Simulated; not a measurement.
# TaSe2Pb, PBEsol: a self-consistent calculation at fixed positions

Program: an electronic-structure code (development build), plane waves with its own PAW datasets. The cell matches entry 1537921 of the Crystallography Open Database, at 1.029 times its volume per atom.

## Input

Lengths are in Å, energies in eV and positions fractional. Keys for the starting density, mixing and convergence are left out.

```yaml
crystal:
  lattice:
    - [3.472711, 0.0, 0.0]
    - [-1.736356, 3.007459, 0.0]
    - [0.0, 0.0, 9.43891]
  atoms:
    - { symbol: Ta, position: [0.3333, 0.6667, 0.5] }
    - { symbol: Se, position: [0.0, 0.0, 0.31] }
    - { symbol: Se, position: [0.0, 0.0, 0.69] }
    - { symbol: Pb, position: [0.0, 0.0, 0.0] }
kpoints:
  mp_grid: { grid: [6, 6, 2], shift: [0.0, 0.0, 0.0] }
magnetization:
  spin_polarized: false
scf:
  occupations: { method: fermi_dirac, width: 0.0214 }
  lower_state_search: "off"
hamiltonian:
  pseudopotentials: { kind: paw }
  xc: pbesol
basis:
  ecutwfc: 420
```

## Result

- Free energy: -32412.2960 eV per cell, -8103.0740 eV per atom (its zero depends on the PAW datasets)
- Energy extrapolated to zero smearing: -32412.2924 eV per cell
- Valence electrons: 59
- k-points at the start of the run: 26
- Spin: not polarised

Electrons near each atom are the smooth valence density's integral over a sphere (radii in Å: Ta 1.40, Se 1.40, Pb 1.40). The spheres may overlap, only waves up to 11 Å⁻¹ are summed, and the values aren't ionic charges.

| Atom | Electrons |
|---|---|
| Ta 1 | 11.04 |
| Se 2 | 15.09 |
| Se 3 | 15.09 |
| Pb 4 | 11.91 |

Long-wave Fourier components of the smooth valence density, as its integral over the cell times exp(-iG·r), in electrons:

| h k l | d, Å | Re | Im |
|---|---|---|---|
| 0 0 1 | 9.439 | -10.3 | 0.00 |
| 0 0 2 | 4.720 | 0.41 | 0.00 |
| 0 0 3 | 3.146 | 21.4 | 0.00 |
| 0 1 0 | 3.007 | 25.9 | 5.64 |
| 1 0 0 | 3.007 | 25.9 | -5.64 |
| 1 -1 0 | 3.007 | 25.9 | 5.64 |
| 0 1 1 | 2.865 | 2.38 | -5.30 |
| 0 1 -1 | 2.865 | 2.38 | -5.30 |
| 1 0 1 | 2.865 | 2.38 | 5.30 |
| 1 0 -1 | 2.865 | 2.38 | 5.30 |
| 1 -1 1 | 2.865 | 2.38 | -5.30 |
| 1 -1 -1 | 2.865 | 2.38 | -5.30 |
| 0 1 2 | 2.536 | -10.5 | 4.46 |
| 0 1 -2 | 2.536 | -10.5 | 4.46 |

This state isn't known to be the ground state.
